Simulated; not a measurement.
# AuZn, PBE: a self-consistent calculation at fixed positions

Program: an electronic-structure code (development build), plane waves with its own PAW datasets. The cell matches entry 1510322 of the Crystallography Open Database, at 1.030 times its volume per atom.

## Input

Lengths are in Å, energies in eV and positions fractional. Keys for the starting density, mixing and convergence are left out.

```yaml
crystal:
  lattice:
    - [3.177967, 0.0, 0.0]
    - [0.0, 3.177967, 0.0]
    - [0.0, 0.0, 3.177967]
  atoms:
    - { symbol: Au, position: [0.0, 0.0, 0.0] }
    - { symbol: Zn, position: [0.5, 0.5, 0.5] }
kpoints:
  mp_grid: { grid: [6, 6, 6], shift: [0.0, 0.0, 0.0] }
magnetization:
  spin_polarized: false
scf:
  occupations: { method: fermi_dirac, width: 0.028 }
  lower_state_search: "off"
hamiltonian:
  pseudopotentials: { kind: paw }
  xc: pbe
basis:
  ecutwfc: 420
```

## Result

- Free energy: -16468.7378 eV per cell, -8234.3689 eV per atom (its zero depends on the PAW datasets)
- Energy extrapolated to zero smearing: -16468.7346 eV per cell
- Valence electrons: 31
- k-points at the start of the run: 20
- Spin: not polarised

Electrons near each atom are the smooth valence density's integral over a sphere (radii in Å: Au 1.40, Zn 1.40). The spheres may overlap, only waves up to 11 Å⁻¹ are summed, and the values aren't ionic charges.

| Atom | Electrons |
|---|---|
| Au 1 | 17.88 |
| Zn 2 | 11.32 |

Long-wave Fourier components of the smooth valence density, as its integral over the cell times exp(-iG·r), in electrons:

| h k l | d, Å | Re | Im |
|---|---|---|---|
| 0 0 1 | 3.178 | 3.61 | 0.00 |
| 0 1 0 | 3.178 | 3.61 | 0.00 |
| 1 0 0 | 3.178 | 3.61 | 0.00 |
| 0 1 1 | 2.247 | 15.4 | 0.00 |
| 0 1 -1 | 2.247 | 15.4 | 0.00 |
| 1 0 1 | 2.247 | 15.4 | 0.00 |
| 1 0 -1 | 2.247 | 15.4 | 0.00 |
| 1 1 0 | 2.247 | 15.4 | 0.00 |
| 1 -1 0 | 2.247 | 15.4 | 0.00 |
| 1 1 1 | 1.835 | 0.08 | 0.00 |
| 1 1 -1 | 1.835 | 0.08 | 0.00 |
| 1 -1 1 | 1.835 | 0.08 | 0.00 |
| 1 -1 -1 | 1.835 | 0.08 | 0.00 |
| 0 0 2 | 1.589 | 9.58 | 0.00 |

This state isn't known to be the ground state.
